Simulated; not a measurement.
# K2As2V2, a composed functional: a self-consistent calculation at fixed positions

Program: an electronic-structure code (development build), plane waves with its own PAW datasets. The cell is a known structure type with other elements put in, at an estimated volume. It was generated, and needn't be a real material.

## Input

Lengths are in Å, energies in eV and positions fractional. Keys for the starting density, mixing and convergence are left out.

```yaml
crystal:
  lattice:
    - [3.898781, 0.0, 0.0]
    - [-1.949391, 3.376448, 0.0]
    - [0.0, 0.0, 12.20507]
  atoms:
    - { symbol: K, position: [0.3333, 0.6667, 0.0] }
    - { symbol: K, position: [0.6666, 0.3333, 0.5] }
    - { symbol: As, position: [0.3333, 0.6667, 0.6709] }
    - { symbol: As, position: [0.6666, 0.3333, 0.1709] }
    - { symbol: V, position: [0.0, 0.0, 0.2742], spin: 2.0 }
    - { symbol: V, position: [0.0, 0.0, 0.7742], spin: 2.0 }
kpoints:
  mp_grid: { grid: [5, 5, 2], shift: [0, 0, 0] }
magnetization:
  spin_polarized: true
scf:
  occupations: { method: fermi_dirac }
hamiltonian:
  pseudopotentials: { kind: paw }
  xc: { exchange: pbe, correlation: pbe, exx: { coeff: 0.373 } }
basis:
  ecutwfc: 420
```

## Result

- Free energy: -18617.0024 eV per cell, -3102.8337 eV per atom (its zero depends on the PAW datasets)
- Energy extrapolated to zero smearing: -18617.0024 eV per cell
- Valence electrons: 74
- k-points at the start of the run: 18
- Spin: collinear
- Total spin moment of the cell: about 6.0 μB

Electrons near each atom are the smooth valence density's integral over a sphere (radii in Å: K 1.40, As 1.40, V 1.40). The spheres may overlap, only waves up to 11 Å⁻¹ are summed, and the values aren't ionic charges. The spin moments are the program's own, from other spheres that don't overlap.

| Atom | Electrons | Spin moment, μB |
|---|---|---|
| K 1 | 7.90 | 0.02 |
| K 2 | 7.90 | 0.02 |
| As 3 | 14.23 | -0.13 |
| As 4 | 14.23 | -0.13 |
| V 5 | 11.86 | 2.50 |
| V 6 | 11.86 | 2.50 |

Long-wave Fourier components of the smooth valence density, as its integral over the cell times exp(-iG·r), in electrons:

| h k l | d, Å | Re | Im |
|---|---|---|---|
| 0 0 2 | 6.103 | -21.8 | -16.3 |
| 0 1 0 | 3.376 | 1.53 | 0.00 |
| 1 -1 0 | 3.376 | 1.52 | -0.01 |
| 1 0 0 | 3.376 | 1.52 | -0.01 |
| 0 1 1 | 3.254 | -16.4 | 0.65 |
| 0 1 -1 | 3.254 | 16.4 | 0.65 |
| 1 0 1 | 3.254 | 16.4 | -0.65 |
| 1 0 -1 | 3.254 | -16.4 | -0.66 |
| 1 -1 1 | 3.254 | -16.4 | 0.65 |
| 1 -1 -1 | 3.254 | 16.4 | 0.66 |
| 0 0 4 | 3.051 | 15.9 | 9.19 |
| 0 1 2 | 2.954 | -15.3 | 13.3 |
| 0 1 -2 | 2.954 | -15.3 | -13.3 |
| 1 0 2 | 2.954 | -15.3 | 13.3 |

This state isn't known to be the ground state.
